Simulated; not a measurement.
# AgC, PBE: a self-consistent calculation at fixed positions

Program: an electronic-structure code (development build), plane waves with its own PAW datasets. The cell is a known structure type with other elements put in, at an estimated volume. It was generated, and needn't be a real material.

## Input

Lengths are in Å, energies in eV and positions fractional. Keys for the starting density, mixing and convergence are left out.

```yaml
crystal:
  lattice:
    - [3.626133, 0.0, 0.0]
    - [0.0, 3.626133, 0.0]
    - [0.0, 0.0, 3.626133]
  atoms:
    - { symbol: Ag, position: [0.0, 0.0, 0.0] }
    - { symbol: C, position: [0.5, 0.5, 0.5] }
kpoints:
  mp_grid: { grid: [5, 5, 5], shift: [0.5, 0.5, 0.5] }
magnetization:
  spin_polarized: false
scf:
  occupations: { method: fermi_dirac }
  lower_state_search: "off"
hamiltonian:
  pseudopotentials: { kind: paw }
  xc: pbe
basis:
  ecutwfc: 420
```

## Result

- Free energy: -7834.5461 eV per cell, -3917.2730 eV per atom (its zero depends on the PAW datasets)
- Energy extrapolated to zero smearing: -7834.5248 eV per cell
- Valence electrons: 23
- k-points at the start of the run: 10
- Spin: not polarised

Electrons near each atom are the smooth valence density's integral over a sphere (radii in Å: Ag 1.40, C 1.06). The spheres may overlap, only waves up to 11 Å⁻¹ are summed, and the values aren't ionic charges.

| Atom | Electrons |
|---|---|
| Ag 1 | 17.66 |
| C 2 | 2.89 |

Long-wave Fourier components of the smooth valence density, as its integral over the cell times exp(-iG·r), in electrons:

| h k l | d, Å | Re | Im |
|---|---|---|---|
| 0 0 1 | 3.626 | 11.6 | 0.00 |
| 0 1 0 | 3.626 | 11.6 | 0.00 |
| 1 0 0 | 3.626 | 11.6 | 0.00 |
| 0 1 1 | 2.564 | 12.8 | 0.00 |
| 0 1 -1 | 2.564 | 12.8 | 0.00 |
| 1 0 1 | 2.564 | 12.8 | 0.00 |
| 1 0 -1 | 2.564 | 12.8 | 0.00 |
| 1 1 0 | 2.564 | 12.8 | 0.00 |
| 1 -1 0 | 2.564 | 12.8 | 0.00 |
| 1 1 1 | 2.094 | 7.87 | 0.00 |
| 1 1 -1 | 2.094 | 7.87 | 0.00 |
| 1 -1 1 | 2.094 | 7.87 | 0.00 |
| 1 -1 -1 | 2.094 | 7.87 | 0.00 |
| 0 0 2 | 1.813 | 8.09 | 0.00 |

This state isn't known to be the ground state.
